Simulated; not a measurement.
# AsYbPd, a composed functional: a self-consistent calculation at fixed positions

Program: an electronic-structure code (development build), plane waves with its own PAW datasets. The cell is a known structure type with other elements put in, at an estimated volume. It was generated, and needn't be a real material.

## Input

Lengths are in Å, energies in eV and positions fractional. Keys for the starting density, mixing and convergence are left out.

```yaml
crystal:
  lattice:
    - [0.0, 3.1466461, 3.1466461]
    - [3.1466461, 0.0, 3.1466461]
    - [3.1466461, 3.1466461, 0.0]
  atoms:
    - { symbol: As, position: [0.5, 0.5, 0.5] }
    - { symbol: Yb, position: [0.0, 0.0, 0.0] }
    - { symbol: Pd, position: [0.25, 0.25, 0.25] }
kpoints:
  mp_grid: { grid: [3, 3, 3], shift: [0, 0, 0] }
magnetization:
  spin_polarized: false
scf:
  occupations: { method: fermi_dirac, width: 0.0369 }
hamiltonian:
  pseudopotentials: { kind: paw }
  xc:
    exchange: pbe
    correlation: pbe
    exx: { coeff: 0.121, omega: 0.168 }
basis:
  ecutwfc: 420
```

## Result

The hybrid ran on the mesh above. Its free energy and density were then corrected to a 5×5×5 mesh, by adding the change that a PBE run showed between the two meshes.

- Free energy: -25627.4620 eV per cell, -8542.4873 eV per atom (its zero depends on the PAW datasets)
- Valence electrons: 57
- k-points at the start of the run: 4
- Spin: not polarised

Electrons near each atom are the smooth valence density's integral over a sphere (radii in Å: As 1.40, Yb 1.40, Pd 1.40). The spheres may overlap, only waves up to 11 Å⁻¹ are summed, and the values aren't ionic charges.

| Atom | Electrons |
|---|---|
| As 1 | 14.07 |
| Yb 2 | 22.23 |
| Pd 3 | 17.51 |

Long-wave Fourier components of the smooth valence density, as the integral over the cell of the density times exp(-iG·r), in electrons:

| h k l | d, Å | Re | Im |
|---|---|---|---|
| 0 0 1 | 3.633 | 6.94 | -13.3 |
| 0 1 0 | 3.633 | 6.94 | -13.3 |
| 1 0 0 | 3.633 | 6.94 | -13.3 |
| 1 1 1 | 3.633 | 6.94 | 13.3 |
| 0 1 1 | 3.147 | 15.2 | 0.00 |
| 1 0 1 | 3.147 | 15.2 | 0.00 |
| 1 1 0 | 3.147 | 15.2 | 0.00 |
| 1 2 1 | 2.225 | 29.7 | 0.00 |
| 2 1 1 | 2.225 | 29.7 | 0.00 |
| 0 1 -1 | 2.225 | 29.7 | 0.00 |
| 1 0 -1 | 2.225 | 29.7 | 0.00 |
| 1 1 2 | 2.225 | 29.7 | 0.00 |
| 1 -1 0 | 2.225 | 29.7 | 0.00 |
| 0 1 2 | 1.897 | 4.53 | 6.76 |

This state isn't known to be the ground state.
